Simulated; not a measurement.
# S2Tl4, r2SCAN: a self-consistent calculation at fixed positions

Program: an electronic-structure code (development build), plane waves with its own PAW datasets. The cell is strained, with displaced atoms. It was generated, and needn't be a real material.

## Input

Lengths are in Å, energies in eV and positions fractional. Keys for the starting density, mixing and convergence are left out.

```yaml
crystal:
  lattice:
    - [6.092364, 0.037734, -0.086823]
    - [-3.013503, 5.216027, 0.009552]
    - [-0.113419, -0.051075, 7.922513]
  atoms:
    - { symbol: S, position: [0.329979, 0.665695, 0.24828] }
    - { symbol: S, position: [0.662673, 0.331012, 0.744623] }
    - { symbol: Tl, position: [0.001279, 0.998668, 0.997893] }
    - { symbol: Tl, position: [0.9993, 0.997084, 0.504266] }
    - { symbol: Tl, position: [0.662469, 0.32999, 0.252559] }
    - { symbol: Tl, position: [0.332118, 0.674517, 0.748783] }
kpoints:
  mp_grid: { grid: [4, 4, 3], shift: [0.0, 0.0, 0.0] }
magnetization:
  spin_polarized: false
scf:
  occupations: { method: fermi_dirac }
  lower_state_search: "off"
hamiltonian:
  pseudopotentials: { kind: paw }
  xc: r2scan
basis:
  ecutwfc: 500
```

## Result

- Free energy: -47645.3975 eV per cell, -7940.8996 eV per atom (its zero depends on the PAW datasets)
- Energy extrapolated to zero smearing: -47645.3926 eV per cell
- Valence electrons: 64
- k-points at the start of the run: 26
- Spin: not polarised

Electrons near each atom are the smooth valence density's integral over a sphere (radii in Å: S 1.32, Tl 1.40). The spheres may overlap, only waves up to 11 Å⁻¹ are summed, and the values aren't ionic charges.

| Atom | Electrons |
|---|---|
| S 1 | 5.00 |
| S 2 | 5.00 |
| Tl 3 | 11.08 |
| Tl 4 | 11.08 |
| Tl 5 | 11.09 |
| Tl 6 | 11.09 |

Long-wave Fourier components of the smooth valence density, as its integral over the cell times exp(-iG·r), in electrons:

| h k l | d, Å | Re | Im |
|---|---|---|---|
| 0 0 1 | 7.920 | -0.40 | 0.46 |
| 1 0 0 | 5.292 | 5.06 | -0.33 |
| 1 -1 0 | 5.237 | 4.74 | -0.70 |
| 0 1 0 | 5.234 | 5.87 | 0.35 |
| 1 0 -1 | 4.465 | -8.53 | -0.83 |
| 1 -1 -1 | 4.405 | 8.65 | 0.24 |
| 0 1 -1 | 4.392 | 9.19 | -0.54 |
| 0 1 1 | 4.341 | -8.86 | 0.82 |
| 1 0 1 | 4.338 | 8.80 | 0.13 |
| 1 -1 1 | 4.332 | -8.30 | 0.19 |
| 0 0 2 | 3.960 | -7.74 | -0.43 |
| 1 0 -2 | 3.219 | 25.5 | 0.31 |
| 1 -1 -2 | 3.186 | 25.0 | 0.17 |
| 0 1 -2 | 3.177 | 24.1 | 0.26 |

This state isn't known to be the ground state.
